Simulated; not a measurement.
# Nd2As4Cu2, PBE: a self-consistent calculation at fixed positions

Program: an electronic-structure code (development build), plane waves with its own PAW datasets. The cell is a known structure type with other elements put in, then strained and with its atoms displaced. It was generated, and needn't be a real material.

## Input

Lengths are in Å, energies in eV and positions fractional. Keys for the starting density, mixing and convergence are left out.

```yaml
crystal:
  lattice:
    - [4.07494, -0.019871, 0.111959]
    - [-0.019871, 3.972794, -0.046787]
    - [0.262763, -0.109808, 9.924479]
  atoms:
    - { symbol: Nd, position: [0.219155, 0.235217, 0.256818] }
    - { symbol: Nd, position: [0.76236, 0.74239, 0.747254] }
    - { symbol: As, position: [0.240977, 0.263331, 0.652513] }
    - { symbol: As, position: [0.737451, 0.745426, 0.337417] }
    - { symbol: As, position: [0.708445, 0.249664, 0.51654] }
    - { symbol: As, position: [0.24347, 0.76562, 0.50701] }
    - { symbol: Cu, position: [0.751063, 0.243284, 0.999995] }
    - { symbol: Cu, position: [0.244248, 0.753437, 0.003378] }
kpoints:
  mp_grid: { grid: [5, 5, 2], shift: [0.0, 0.0, 0.5] }
magnetization:
  spin_polarized: false
scf:
  occupations: { method: fermi_dirac }
  lower_state_search: "off"
hamiltonian:
  pseudopotentials: { kind: paw }
  xc: pbe
basis:
  ecutwfc: 420
```

## Result

- Free energy: -47332.1780 eV per cell, -5916.5222 eV per atom (its zero depends on the PAW datasets)
- Energy extrapolated to zero smearing: -47331.6228 eV per cell
- Valence electrons: 126
- k-points at the start of the run: 25
- Spin: not polarised

Electrons near each atom are the smooth valence density's integral over a sphere (radii in Å: Nd 1.40, As 1.40, Cu 1.40). The spheres may overlap, only waves up to 11 Å⁻¹ are summed, and the values aren't ionic charges.

| Atom | Electrons |
|---|---|
| Nd 1 | 11.62 |
| Nd 2 | 11.66 |
| As 3 | 14.54 |
| As 4 | 14.26 |
| As 5 | 14.43 |
| As 6 | 14.37 |
| Cu 7 | 18.13 |
| Cu 8 | 18.13 |

Long-wave Fourier components of the smooth valence density, as its integral over the cell times exp(-iG·r), in electrons:

| h k l | d, Å | Re | Im |
|---|---|---|---|
| 0 0 1 | 9.912 | -8.15 | 1.23 |
| 0 0 2 | 4.956 | 28.6 | -4.59 |
| 1 0 0 | 4.070 | 0.33 | -0.19 |
| 0 1 0 | 3.972 | 1.28 | 0.08 |
| 1 0 1 | 3.838 | 4.67 | 1.27 |
| 0 1 -1 | 3.716 | -3.02 | 2.40 |
| 1 0 -1 | 3.696 | 1.34 | 1.14 |
| 0 1 1 | 3.659 | 4.25 | -0.86 |
| 0 0 3 | 3.304 | 32.2 | 5.74 |
| 1 0 2 | 3.232 | -21.0 | -2.56 |
| 0 1 -2 | 3.134 | 20.6 | -1.68 |
| 0 1 2 | 3.066 | -16.1 | -0.59 |
| 1 0 -2 | 3.066 | 13.9 | -1.10 |
| 1 -1 0 | 2.856 | -15.8 | -2.29 |

This state isn't known to be the ground state.
